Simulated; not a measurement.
# WOCl4, a composed functional: a self-consistent calculation at fixed positions

Program: an electronic-structure code (development build), plane waves with its own PAW datasets. The cell matches entry 1537407 of the Crystallography Open Database, at 1.041 times its volume per atom.

## Input

Lengths are in Å, energies in eV and positions fractional. Keys for the starting density, mixing and convergence are left out.

```yaml
crystal:
  lattice:
    - [-4.29709494, 4.29709494, 2.02439791]
    - [4.29709494, -4.29709494, 2.02439791]
    - [4.29709494, 4.29709494, -2.02439791]
  atoms:
    - { symbol: W, position: [0.0, 0.0, 0.0] }
    - { symbol: O, position: [0.545, 0.545, 0.0] }
    - { symbol: Cl, position: [0.3373, 0.1458, 0.3253] }
    - { symbol: Cl, position: [0.1458, 0.8205, 0.8085] }
    - { symbol: Cl, position: [0.8205, 0.012, 0.6747] }
    - { symbol: Cl, position: [0.012, 0.3373, 0.1915] }
kpoints:
  mp_grid: { grid: [3, 3, 2], shift: [0, 0, 0] }
magnetization:
  spin_polarized: false
scf:
  occupations: { method: fermi_dirac, width: 0.0738 }
hamiltonian:
  pseudopotentials: { kind: paw }
  xc:
    exchange: pbe
    correlation: pbe
    exx: { coeff: 0.122, omega: 0.105 }
basis:
  ecutwfc: 420
```

## Result

The hybrid ran on the mesh above. Its free energy and density were then corrected to a 5×5×3 mesh, by adding the change that a PBE run showed between the two meshes.

- Free energy: -15276.1408 eV per cell, -2546.0235 eV per atom (its zero depends on the PAW datasets)
- Valence electrons: 48
- k-points at the start of the run: 10
- Spin: not polarised

Electrons near each atom are the smooth valence density's integral over a sphere (radii in Å: W 1.40, O 0.95, Cl 1.28). The spheres may overlap, only waves up to 11 Å⁻¹ are summed, and the values aren't ionic charges.

| Atom | Electrons |
|---|---|
| W 1 | 12.59 |
| O 2 | 5.68 |
| Cl 3 | 6.22 |
| Cl 4 | 6.22 |
| Cl 5 | 6.22 |
| Cl 6 | 6.22 |

Long-wave Fourier components of the smooth valence density, as its integral over the cell times exp(-iG·r), in electrons:

| h k l | d, Å | Re | Im |
|---|---|---|---|
| 0 0 1 | 6.077 | 15.9 | 0.00 |
| 1 -1 0 | 6.077 | 15.9 | 0.00 |
| 1 -1 1 | 4.297 | 11.4 | 0.00 |
| 1 -1 -1 | 4.297 | 11.4 | 0.00 |
| 0 1 0 | 3.663 | 10.5 | -2.19 |
| 0 1 -1 | 3.663 | 10.5 | -2.19 |
| 1 0 0 | 3.663 | 10.5 | -2.19 |
| 1 0 -1 | 3.663 | 10.5 | -2.19 |
| 0 0 2 | 3.038 | 2.11 | 0.00 |
| 2 -2 0 | 3.038 | 2.11 | 0.00 |
| 0 1 1 | 2.788 | -6.87 | 6.24 |
| 0 1 -2 | 2.788 | 1.54 | 1.73 |
| 1 0 1 | 2.788 | 1.54 | 1.73 |
| 1 0 -2 | 2.788 | -6.87 | 6.24 |

This state isn't known to be the ground state.
